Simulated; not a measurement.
# Au4Eu2Si4, PBE: a self-consistent calculation at fixed positions

Program: an electronic-structure code (development build), plane waves with its own PAW datasets. The cell matches entry 1510396 of the Crystallography Open Database, at 1.017 times its volume per atom.

## Input

Lengths are in Å, energies in eV and positions fractional. Keys for the starting density, mixing and convergence are left out.

```yaml
crystal:
  lattice:
    - [-4.37609638, 4.37609638, 10.16597757]
    - [2.18804819, -2.18804819, 5.08298879]
    - [2.18804819, 2.18804819, -5.08298879]
  atoms:
    - { symbol: Au, position: [0.375, 0.25, 0.5] }
    - { symbol: Au, position: [0.875, 0.25, 0.5] }
    - { symbol: Au, position: [0.125, 0.75, 0.5] }
    - { symbol: Au, position: [0.625, 0.75, 0.5] }
    - { symbol: Eu, position: [0.0, 0.0, 0.0], spin: 7.0 }
    - { symbol: Eu, position: [0.5, 0.0, 0.0], spin: -7.0 }
    - { symbol: Si, position: [0.195, 0.39, 0.0] }
    - { symbol: Si, position: [0.695, 0.39, 0.0] }
    - { symbol: Si, position: [0.305, 0.61, 0.0] }
    - { symbol: Si, position: [0.805, 0.61, 0.0] }
kpoints:
  mp_grid: { grid: [3, 5, 6], shift: [0.5, 0.0, 0.0] }
magnetization:
  spin_polarized: true
scf:
  occupations: { method: fermi_dirac, width: 0.0118 }
hamiltonian:
  pseudopotentials: { kind: paw }
  xc: pbe
basis:
  ecutwfc: 420
```

## Result

- Free energy: -72679.1074 eV per cell, -7267.9107 eV per atom (its zero depends on the PAW datasets)
- Energy extrapolated to zero smearing: -72679.1065 eV per cell
- Valence electrons: 126
- k-points at the start of the run: 46
- Spin: collinear
- Total spin moment of the cell: about 0.0 μB

Electrons near each atom are the smooth valence density's integral over a sphere (radii in Å: Au 1.40, Eu 1.40, Si 1.40). The spheres may overlap, only waves up to 11 Å⁻¹ are summed, and the values aren't ionic charges. The spin moments are the program's own, from other spheres that don't overlap.

| Atom | Electrons | Spin moment, μB |
|---|---|---|
| Au 1 | 17.96 | 0.00 |
| Au 2 | 17.96 | 0.00 |
| Au 3 | 17.96 | 0.00 |
| Au 4 | 17.96 | 0.00 |
| Eu 5 | 14.78 | 6.70 |
| Eu 6 | 14.78 | -6.70 |
| Si 7 | 3.54 | 0.00 |
| Si 8 | 3.54 | 0.00 |
| Si 9 | 3.54 | 0.00 |
| Si 10 | 3.54 | 0.00 |

Long-wave Fourier components of the smooth valence density, as its integral over the cell times exp(-iG·r), in electrons:

| h k l | d, Å | Re | Im |
|---|---|---|---|
| 2 1 -1 | 5.083 | -34.4 | 0.00 |
| 0 1 -1 | 4.019 | 17.9 | 0.00 |
| 0 1 0 | 4.019 | 17.9 | 0.00 |
| 2 0 -1 | 4.019 | 17.9 | 0.00 |
| 2 0 0 | 4.019 | 17.9 | 0.00 |
| 0 0 1 | 3.094 | -23.6 | 0.00 |
| 2 -1 0 | 3.094 | -23.6 | 0.00 |
| 2 2 -2 | 2.679 | 18.6 | 0.00 |
| 2 2 -1 | 2.679 | 18.6 | 0.00 |
| 4 1 -2 | 2.679 | 18.6 | 0.00 |
| 4 1 -1 | 2.679 | 18.6 | 0.00 |
| 0 2 -1 | 2.643 | 59.0 | 0.00 |
| 2 1 -2 | 2.643 | 59.0 | 0.00 |
| 2 1 0 | 2.643 | 59.0 | 0.00 |

This state isn't known to be the ground state.
